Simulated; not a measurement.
# Ge4Cs4Pt4, a composed functional: a self-consistent calculation at fixed positions

Program: an electronic-structure code (development build), plane waves with its own PAW datasets. The cell is a known structure type with other elements put in, at an estimated volume. It was generated, and needn't be a real material.

## Input

Lengths are in Å, energies in eV and positions fractional. Keys for the starting density, mixing and convergence are left out.

```yaml
crystal:
  lattice:
    - [7.151626, 0.0, 0.0]
    - [0.0, 7.151626, 0.0]
    - [0.0, 0.0, 7.151626]
  atoms:
    - { symbol: Ge, position: [0.844, 0.844, 0.844] }
    - { symbol: Ge, position: [0.656, 0.156, 0.344] }
    - { symbol: Ge, position: [0.344, 0.656, 0.156] }
    - { symbol: Ge, position: [0.156, 0.344, 0.656] }
    - { symbol: Cs, position: [0.138, 0.138, 0.138] }
    - { symbol: Cs, position: [0.362, 0.862, 0.638] }
    - { symbol: Cs, position: [0.638, 0.362, 0.862] }
    - { symbol: Cs, position: [0.862, 0.638, 0.362] }
    - { symbol: Pt, position: [0.41, 0.41, 0.41] }
    - { symbol: Pt, position: [0.09, 0.59, 0.91] }
    - { symbol: Pt, position: [0.91, 0.09, 0.59] }
    - { symbol: Pt, position: [0.59, 0.91, 0.09] }
kpoints:
  mp_grid: { grid: [3, 3, 3], shift: [0.5, 0.5, 0.5] }
magnetization:
  spin_polarized: false
scf:
  occupations: { method: fermi_dirac }
  lower_state_search: "off"
hamiltonian:
  pseudopotentials: { kind: paw }
  xc: { exchange: r2scan, correlation: pbe }
basis:
  ecutwfc: 500
```

## Result

- Free energy: -90092.9593 eV per cell, -7507.7466 eV per atom (its zero depends on the PAW datasets)
- Energy extrapolated to zero smearing: -90092.8565 eV per cell
- Valence electrons: 164
- k-points at the start of the run: 4
- Spin: not polarised

Electrons near each atom are the smooth valence density's integral over a sphere (radii in Å: Ge 1.40, Cs 1.40, Pt 1.40). The spheres may overlap, only waves up to 11 Å⁻¹ are summed, and the values aren't ionic charges.

| Atom | Electrons |
|---|---|
| Ge 1 | 12.85 |
| Ge 2 | 12.85 |
| Ge 3 | 12.85 |
| Ge 4 | 12.85 |
| Cs 5 | 6.72 |
| Cs 6 | 6.72 |
| Cs 7 | 6.72 |
| Cs 8 | 6.72 |
| Pt 9 | 16.96 |
| Pt 10 | 16.96 |
| Pt 11 | 16.96 |
| Pt 12 | 16.96 |

Long-wave Fourier components of the smooth valence density, as its integral over the cell times exp(-iG·r), in electrons:

| h k l | d, Å | Re | Im |
|---|---|---|---|
| 0 1 1 | 5.057 | 0.00 | 37.9 |
| 0 1 -1 | 5.057 | 0.00 | 37.9 |
| 1 0 1 | 5.057 | 0.00 | 37.9 |
| 1 0 -1 | 5.057 | 0.00 | -37.9 |
| 1 1 0 | 5.057 | 0.00 | 37.9 |
| 1 -1 0 | 5.057 | 0.00 | 37.9 |
| 1 1 1 | 4.129 | -20.1 | -8.61 |
| 1 1 -1 | 4.129 | -20.1 | 8.61 |
| 1 -1 1 | 4.129 | -20.1 | 8.61 |
| 1 -1 -1 | 4.129 | -20.1 | -8.61 |
| 0 0 2 | 3.576 | 2.74 | 0.00 |
| 0 2 0 | 3.576 | 2.74 | 0.00 |
| 2 0 0 | 3.576 | 2.74 | 0.00 |
| 0 1 2 | 3.198 | 0.00 | -23.4 |

This state isn't known to be the ground state.
